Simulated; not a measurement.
# Cu8Cd2Ho2, PBE: a self-consistent calculation at fixed positions

Program: an electronic-structure code (development build), plane waves with its own PAW datasets. The cell matches entry 7222713 of the Crystallography Open Database, at 1.023 times its volume per atom.

## Input

Lengths are in Å, energies in eV and positions fractional. Keys for the starting density, mixing and convergence are left out.

```yaml
crystal:
  lattice:
    - [0.0, 7.28550432, 7.28550432]
    - [3.64275216, 0.0, 3.64275216]
    - [3.64275216, 3.64275216, 0.0]
  atoms:
    - { symbol: Cu, position: [0.187115, 0.37423, 0.37423], spin: 1.0 }
    - { symbol: Cu, position: [0.687115, 0.37423, 0.37423], spin: 1.0 }
    - { symbol: Cu, position: [0.438655, 0.37423, 0.37423], spin: 1.0 }
    - { symbol: Cu, position: [0.938655, 0.37423, 0.37423], spin: 1.0 }
    - { symbol: Cu, position: [0.187115, 0.37423, 0.87731], spin: 1.0 }
    - { symbol: Cu, position: [0.687115, 0.37423, 0.87731], spin: 1.0 }
    - { symbol: Cu, position: [0.187115, 0.87731, 0.37423], spin: 1.0 }
    - { symbol: Cu, position: [0.687115, 0.87731, 0.37423], spin: 1.0 }
    - { symbol: Cd, position: [0.0, 0.0, 0.0] }
    - { symbol: Cd, position: [0.5, 0.0, 0.0] }
    - { symbol: Ho, position: [0.375, 0.75, 0.75], spin: 4.0 }
    - { symbol: Ho, position: [0.875, 0.75, 0.75], spin: 4.0 }
kpoints:
  mp_grid: { grid: [2, 4, 4], shift: [0.0, 0.0, 0.0] }
magnetization:
  spin_polarized: true
scf:
  occupations: { method: fermi_dirac }
hamiltonian:
  pseudopotentials: { kind: paw }
  xc: pbe
basis:
  ecutwfc: 420
```

## Result

- Free energy: -92151.3577 eV per cell, -7679.2798 eV per atom (its zero depends on the PAW datasets)
- Energy extrapolated to zero smearing: -92151.1346 eV per cell
- Valence electrons: 234
- k-points at the start of the run: 20 (the crystal's symmetry wasn't imposed)
- Spin: collinear

Electrons near each atom are the smooth valence density's integral over a sphere (radii in Å: Cu 1.40, Cd 1.40, Ho 1.40). The spheres may overlap, only waves up to 11 Å⁻¹ are summed, and the values aren't ionic charges. The spin moments are the program's own, from other spheres that don't overlap.

| Atom | Electrons | Spin moment, μB |
|---|---|---|
| Cu 1 | 18.61 | 0.02 |
| Cu 2 | 18.61 | 0.02 |
| Cu 3 | 18.61 | 0.01 |
| Cu 4 | 18.61 | 0.01 |
| Cu 5 | 18.61 | 0.02 |
| Cu 6 | 18.61 | 0.02 |
| Cu 7 | 18.61 | 0.02 |
| Cu 8 | 18.61 | 0.02 |
| Cd 9 | 18.86 | 0.01 |
| Cd 10 | 18.86 | 0.01 |
| Ho 11 | 18.94 | 3.67 |
| Ho 12 | 18.94 | 3.67 |

Long-wave Fourier components of the smooth valence density, as its integral over the cell times exp(-iG·r), in electrons:

| h k l | d, Å | Re | Im |
|---|---|---|---|
| 0 0 1 | 4.206 | -13.7 | -14.6 |
| 0 1 0 | 4.206 | -13.7 | -14.6 |
| 2 0 0 | 4.206 | -13.7 | -14.6 |
| 2 1 1 | 4.206 | -13.7 | 14.6 |
| 0 1 1 | 3.643 | -1.35 | 0.00 |
| 2 0 1 | 3.643 | -1.35 | 0.00 |
| 2 1 0 | 3.643 | -1.35 | 0.00 |
| 0 1 -1 | 2.576 | 48.0 | 0.00 |
| 2 0 -1 | 2.576 | 48.0 | 0.00 |
| 2 1 2 | 2.576 | 48.0 | 0.00 |
| 2 2 1 | 2.576 | 48.0 | 0.00 |
| 2 -1 0 | 2.576 | 48.0 | 0.00 |
| 4 1 1 | 2.576 | 48.0 | 0.00 |
| 0 1 2 | 2.197 | 55.1 | -55.0 |

This state isn't known to be the ground state. An open f shell has many self-consistent states, and a run often ends in a higher one.
